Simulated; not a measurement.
# KTiS2, PBE with spin-orbit coupling: a self-consistent calculation at fixed positions

Program: an electronic-structure code (development build), plane waves with its own PAW datasets. The cell is a known structure type with other elements put in, then strained and with its atoms displaced. It was generated, and needn't be a real material.

## Input

Lengths are in Å, energies in eV and positions fractional. Keys for the starting density, mixing and convergence are left out.

```yaml
crystal:
  lattice:
    - [1.901456, 3.284575, -0.006674]
    - [-2.071381, 3.382681, 0.005911]
    - [-2.037709, 1.159455, 6.942775]
  atoms:
    - { symbol: K, position: [0.97449, 0.069861, 0.978174] }
    - { symbol: Ti, position: [0.449049, 0.042351, 0.493687], spin: 1, spin_axis: [0.50101, 0.86544, -0.00176] }
    - { symbol: S, position: [0.152352, 0.564841, 0.688927] }
    - { symbol: S, position: [0.726351, 0.471208, 0.301292] }
kpoints:
  mp_grid: { grid: [6, 5, 3], shift: [0.5, 0.0, 0.5] }
magnetization:
  noncollinear: true
  spin_orbit: true
scf:
  occupations: { method: cold, width: 0.0469 }
hamiltonian:
  pseudopotentials: { kind: paw_fr }
  xc: pbe
basis:
  ecutwfc: 420
```

## Result

- Free energy: -5846.6674 eV per cell, -1461.6668 eV per atom (its zero depends on the PAW datasets)
- Energy extrapolated to zero smearing: -5846.6675 eV per cell
- Valence electrons: 33
- k-points at the start of the run: 90
- Spin: spinor wavefunctions
- Total spin moment of the cell: about (0.5, 0.9, 0.0) μB

Electrons near each atom are the smooth valence density's integral over a sphere (radii in Å: K 1.40, Ti 1.40, S 1.32). The spheres may overlap, only waves up to 11 Å⁻¹ are summed, and the values aren't ionic charges. The spin moments are the program's own, under a smooth weight round each atom that overlaps its neighbours', so an atom can show some of a neighbour's spin and they needn't add up to the total.

| Atom | Electrons | Spin moment (x, y, z), μB |
|---|---|---|
| K 1 | 7.90 | 0.00, 0.00, 0.00 |
| Ti 2 | 10.62 | 0.39, 0.67, 0.00 |
| S 3 | 5.36 | -0.01, -0.01, 0.00 |
| S 4 | 5.33 | -0.01, -0.01, 0.00 |

Long-wave Fourier components of the smooth valence density, as its integral over the cell times exp(-iG·r), in electrons:

| h k l | d, Å | Re | Im |
|---|---|---|---|
| 0 0 1 | 6.936 | -6.52 | 0.53 |
| 0 0 2 | 3.468 | 8.31 | 1.85 |
| 0 1 1 | 3.442 | -1.98 | 0.07 |
| 0 1 0 | 3.301 | 6.50 | -3.72 |
| 1 0 0 | 3.292 | -0.58 | -1.03 |
| 1 1 0 | 3.289 | -2.07 | -1.80 |
| 1 0 -1 | 3.183 | 7.10 | 0.19 |
| 1 1 1 | 3.171 | 7.42 | -1.73 |
| 0 1 2 | 2.904 | 16.4 | -2.36 |
| 1 1 -1 | 2.806 | 15.3 | -0.80 |
| 1 0 1 | 2.801 | 14.5 | 5.34 |
| 0 1 -1 | 2.666 | 0.05 | -0.81 |
| 1 0 -2 | 2.611 | -0.18 | -1.45 |
| 1 1 2 | 2.600 | 0.25 | -0.09 |

This state isn't known to be the ground state.
